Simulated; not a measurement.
# O6W2, r2SCAN with spin-orbit coupling: a self-consistent calculation at fixed positions

Program: an electronic-structure code (development build), plane waves with its own PAW datasets. The cell is strained, with displaced atoms. It was generated, and needn't be a real material.

## Input

Lengths are in Å, energies in eV and positions fractional. Keys for the starting density, mixing and convergence are left out.

```yaml
crystal:
  lattice:
    - [5.6419982, -0.00369335, 0.01087161]
    - [-0.00369335, 5.55377423, 0.03269211]
    - [0.00732533, 0.02202806, 3.79240693]
  atoms:
    - { symbol: O, position: [0.247427, 0.24538452, 0.48444475] }
    - { symbol: O, position: [0.7393062, 0.75022716, 0.51407731] }
    - { symbol: W, position: [0.24118058, 0.24700012, 0.91829618], spin: 1, spin_axis: [0.00193, 0.00581, 0.99998] }
    - { symbol: W, position: [0.7440182, 0.74446581, 0.06606017], spin: 1, spin_axis: [0.00193, 0.00581, 0.99998] }
    - { symbol: O, position: [0.00407584, 0.99848355, 0.02227352] }
    - { symbol: O, position: [0.51133501, 0.0073611, 0.00304501] }
    - { symbol: O, position: [0.4921975, 0.49964564, 0.00327989] }
    - { symbol: O, position: [0.00216519, 0.50020566, 0.99677642] }
kpoints:
  mp_grid: { grid: [3, 3, 5], shift: [0.5, 0.5, 0.5] }
magnetization:
  noncollinear: true
  spin_orbit: true
scf:
  occupations: { method: gaussian, width: 0.2754 }
hamiltonian:
  pseudopotentials: { kind: paw_fr }
  xc: r2scan
basis:
  ecutwfc: 500
```

## Result

- Free energy: -24158.6632 eV per cell, -3019.8329 eV per atom (its zero depends on the PAW datasets)
- Energy extrapolated to zero smearing: -24158.6632 eV per cell
- Valence electrons: 64
- k-points at the start of the run: 45
- Spin: spinor wavefunctions, with every site's spin moment under 0.01 μB

Electrons near each atom are the smooth valence density's integral over a sphere (radii in Å: O 0.95, W 1.40). The spheres may overlap, only waves up to 11 Å⁻¹ are summed, and the values aren't ionic charges.

| Atom | Electrons |
|---|---|
| O 1 | 5.97 |
| O 2 | 5.91 |
| W 3 | 13.42 |
| W 4 | 13.20 |
| O 5 | 5.72 |
| O 6 | 5.70 |
| O 7 | 5.71 |
| O 8 | 5.72 |

Long-wave Fourier components of the smooth valence density, as the integral over the cell of the density times exp(-iG·r), in electrons:

| h k l | d, Å | Re | Im |
|---|---|---|---|
| 1 0 0 | 5.642 | -0.09 | -0.09 |
| 0 1 0 | 5.553 | 0.00 | -0.20 |
| 1 -1 0 | 3.961 | 28.0 | 0.91 |
| 1 1 0 | 3.955 | -27.9 | -1.04 |
| 0 0 1 | 3.792 | 25.7 | -0.09 |
| 1 0 1 | 3.153 | 6.16 | 0.16 |
| 0 1 1 | 3.149 | 5.57 | -0.45 |
| 1 0 -1 | 3.142 | -5.52 | 0.32 |
| 0 1 -1 | 3.115 | -6.10 | 0.69 |
| 2 0 0 | 2.821 | -4.47 | -2.51 |
| 0 2 0 | 2.777 | -4.38 | -1.24 |
| 1 1 1 | 2.752 | -2.90 | -0.91 |
| 1 -1 -1 | 2.747 | 3.05 | 0.36 |
| 1 -1 1 | 2.731 | 2.73 | 0.07 |

This state isn't known to be the ground state.
